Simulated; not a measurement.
# Zr2Br2, Hartree-Fock: a self-consistent calculation at fixed positions

Program: an electronic-structure code (development build), plane waves with its own PAW datasets. The cell is strained, with displaced atoms. It was generated, and needn't be a real material.

## Input

Lengths are in Å, energies in eV and positions fractional. Keys for the starting density, mixing and convergence are left out.

```yaml
crystal:
  lattice:
    - [3.59746, -3.0e-06, 0.00667]
    - [-1.798733, 3.111866, -0.013358]
    - [-1.780914, 1.006378, 9.659514]
  atoms:
    - { symbol: Zr, position: [0.17349, 0.65954, 0.653607] }
    - { symbol: Zr, position: [0.749102, 0.199068, 0.375074] }
    - { symbol: Br, position: [0.415586, 0.654347, 0.194527] }
    - { symbol: Br, position: [0.535059, 0.419121, 0.855724] }
kpoints:
  mp_grid: { grid: [4, 4, 1], shift: [0, 0, 0] }
magnetization:
  spin_polarized: false
scf:
  occupations: { method: fermi_dirac }
hamiltonian:
  pseudopotentials: { kind: paw }
  xc: hf
basis:
  ecutwfc: 420
```

## Result

The hybrid ran on the mesh above. Its free energy and density were then corrected to a 6×6×2 mesh, by adding the change that a PBE run showed between the two meshes.

- Free energy: -13764.6231 eV per cell, -3441.1558 eV per atom (its zero depends on the PAW datasets)
- Valence electrons: 38
- k-points at the start of the run: 10
- Spin: not polarised

Electrons near each atom are the smooth valence density's integral over a sphere (radii in Å: Zr 1.40, Br 1.40). The spheres may overlap, only waves up to 11 Å⁻¹ are summed, and the values aren't ionic charges.

| Atom | Electrons |
|---|---|
| Zr 1 | 9.61 |
| Zr 2 | 9.63 |
| Br 3 | 6.32 |
| Br 4 | 6.30 |

Long-wave Fourier components of the smooth valence density, as its integral over the cell times exp(-iG·r), in electrons:

| h k l | d, Å | Re | Im |
|---|---|---|---|
| 0 0 1 | 9.666 | -7.96 | 0.29 |
| 0 0 2 | 4.833 | -7.64 | 2.17 |
| 0 0 3 | 3.222 | 4.51 | 0.15 |
| 1 0 0 | 3.097 | -2.86 | -0.19 |
| 0 1 0 | 3.096 | -5.57 | 0.48 |
| 1 -1 -1 | 3.095 | 3.60 | -2.60 |
| 1 -1 0 | 3.049 | -8.71 | 3.32 |
| 1 0 -1 | 3.045 | -10.5 | -3.58 |
| 0 1 1 | 3.038 | -6.08 | -3.28 |
| 0 1 -1 | 2.866 | 2.63 | 4.96 |
| 1 0 1 | 2.862 | 2.17 | 0.94 |
| 1 -1 -2 | 2.855 | -1.06 | -3.48 |
| 1 -1 1 | 2.751 | 11.5 | -0.93 |
| 1 0 -2 | 2.744 | 11.8 | 5.47 |

This state isn't known to be the ground state.
